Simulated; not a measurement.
# Te3La2, PBE: a self-consistent calculation at fixed positions

Program: an electronic-structure code (development build), plane waves with its own PAW datasets. The cell is a crystal's, with a point defect. It was generated, and needn't be a real material.

## Input

Lengths are in Å, energies in eV and positions fractional. Keys for the starting density, mixing and convergence are left out.

```yaml
crystal:
  lattice:
    - [4.438275, 0.01429, 0.08074]
    - [0.01429, 4.366128, 0.047739]
    - [0.162614, 0.096148, 9.112001]
  atoms:
    - { symbol: Te, position: [0.57632, 0.517231, 0.019419] }
    - { symbol: Te, position: [0.475623, 0.024539, 0.654462] }
    - { symbol: Te, position: [0.004052, 0.474484, 0.363919] }
    - { symbol: La, position: [0.557964, 0.005322, 0.286109] }
    - { symbol: La, position: [0.985722, 0.599627, 0.708534] }
kpoints:
  mp_grid: { grid: [4, 4, 2], shift: [0.0, 0.5, 0.5] }
magnetization:
  spin_polarized: false
scf:
  occupations: { method: cold, width: 0.1703 }
  lower_state_search: "off"
hamiltonian:
  pseudopotentials: { kind: paw }
  xc: pbe
basis:
  ecutwfc: 420
```

## Result

- Free energy: -33446.8813 eV per cell, -6689.3763 eV per atom (its zero depends on the PAW datasets)
- Energy extrapolated to zero smearing: -33446.8817 eV per cell
- Valence electrons: 70
- k-points at the start of the run: 16
- Spin: not polarised

Electrons near each atom are the smooth valence density's integral over a sphere (radii in Å: Te 1.40, La 1.40). The spheres may overlap, only waves up to 11 Å⁻¹ are summed, and the values aren't ionic charges.

| Atom | Electrons |
|---|---|
| Te 1 | 14.12 |
| Te 2 | 14.31 |
| Te 3 | 14.29 |
| La 4 | 8.21 |
| La 5 | 8.23 |

Long-wave Fourier components of the smooth valence density, as its integral over the cell times exp(-iG·r), in electrons:

| h k l | d, Å | Re | Im |
|---|---|---|---|
| 0 0 1 | 9.106 | -7.96 | -0.86 |
| 0 0 2 | 4.553 | -5.76 | -2.72 |
| 1 0 0 | 4.436 | -10.5 | 6.45 |
| 0 1 0 | 4.365 | -11.0 | 1.09 |
| 1 0 1 | 4.046 | -8.29 | 0.00 |
| 0 1 1 | 3.970 | -13.8 | 11.9 |
| 1 0 -1 | 3.933 | -15.0 | 11.9 |
| 0 1 -1 | 3.904 | -7.13 | -6.66 |
| 1 0 2 | 3.236 | -7.05 | 20.5 |
| 0 1 2 | 3.185 | -10.7 | -13.1 |
| 1 0 -2 | 3.122 | -5.67 | -13.7 |
| 1 1 0 | 3.121 | -19.0 | -2.91 |
| 0 1 -2 | 3.118 | -14.1 | 12.3 |
| 1 -1 0 | 3.102 | -17.0 | -6.04 |

This state isn't known to be the ground state.
